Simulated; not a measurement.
# Ho2Ga2Cl2, PBEsol: a self-consistent calculation at fixed positions

Program: an electronic-structure code (development build), plane waves with its own PAW datasets. The cell is a known structure type with other elements put in, at an estimated volume. It was generated, and needn't be a real material.

## Input

Lengths are in Å, energies in eV and positions fractional. Keys for the starting density, mixing and convergence are left out.

```yaml
crystal:
  lattice:
    - [4.155893, 0.0, 0.0]
    - [0.0, 4.155893, 0.0]
    - [0.0, 0.0, 7.047831]
  atoms:
    - { symbol: Ho, position: [0.0, 0.5, 0.17] }
    - { symbol: Ho, position: [0.5, 0.0, 0.83] }
    - { symbol: Ga, position: [0.0, 0.0, 0.0] }
    - { symbol: Ga, position: [0.5, 0.5, 0.0] }
    - { symbol: Cl, position: [0.0, 0.5, 0.63] }
    - { symbol: Cl, position: [0.5, 0.0, 0.37] }
kpoints:
  mp_grid: { grid: [4, 4, 3], shift: [0.0, 0.0, 0.0] }
magnetization:
  spin_polarized: false
scf:
  occupations: { method: fermi_dirac }
  lower_state_search: "off"
hamiltonian:
  pseudopotentials: { kind: paw }
  xc: pbesol
total_charge: 1
basis:
  ecutwfc: 420
```

## Result

- Free energy: -32030.0911 eV per cell, -5338.3485 eV per atom (its zero depends on the PAW datasets)
- Energy extrapolated to zero smearing: -32029.5238 eV per cell
- Valence electrons: 81
- k-points at the start of the run: 12
- Spin: not polarised

Electrons near each atom are the smooth valence density's integral over a sphere (radii in Å: Ho 1.40, Ga 1.40, Cl 1.28). The spheres may overlap, only waves up to 11 Å⁻¹ are summed, and the values aren't ionic charges.

| Atom | Electrons |
|---|---|
| Ho 1 | 19.32 |
| Ho 2 | 19.32 |
| Ga 3 | 12.67 |
| Ga 4 | 12.67 |
| Cl 5 | 6.02 |
| Cl 6 | 6.02 |

Long-wave Fourier components of the smooth valence density, as its integral over the cell times exp(-iG·r), in electrons:

| h k l | d, Å | Re | Im |
|---|---|---|---|
| 0 0 1 | 7.048 | 33.9 | 0.00 |
| 0 1 1 | 3.580 | 0.00 | 20.1 |
| 0 1 -1 | 3.580 | 0.00 | -20.1 |
| 1 0 1 | 3.580 | 0.00 | -20.1 |
| 1 0 -1 | 3.580 | 0.00 | 20.1 |
| 0 0 2 | 3.524 | 3.69 | 0.00 |
| 1 1 0 | 2.939 | -15.6 | 0.00 |
| 1 -1 0 | 2.939 | -15.6 | 0.00 |
| 1 1 1 | 2.712 | 8.83 | 0.00 |
| 1 1 -1 | 2.712 | 8.83 | 0.00 |
| 1 -1 1 | 2.712 | 8.83 | 0.00 |
| 1 -1 -1 | 2.712 | 8.83 | 0.00 |
| 0 1 2 | 2.688 | 0.00 | 27.1 |
| 0 1 -2 | 2.688 | 0.00 | -27.1 |

This state isn't known to be the ground state.
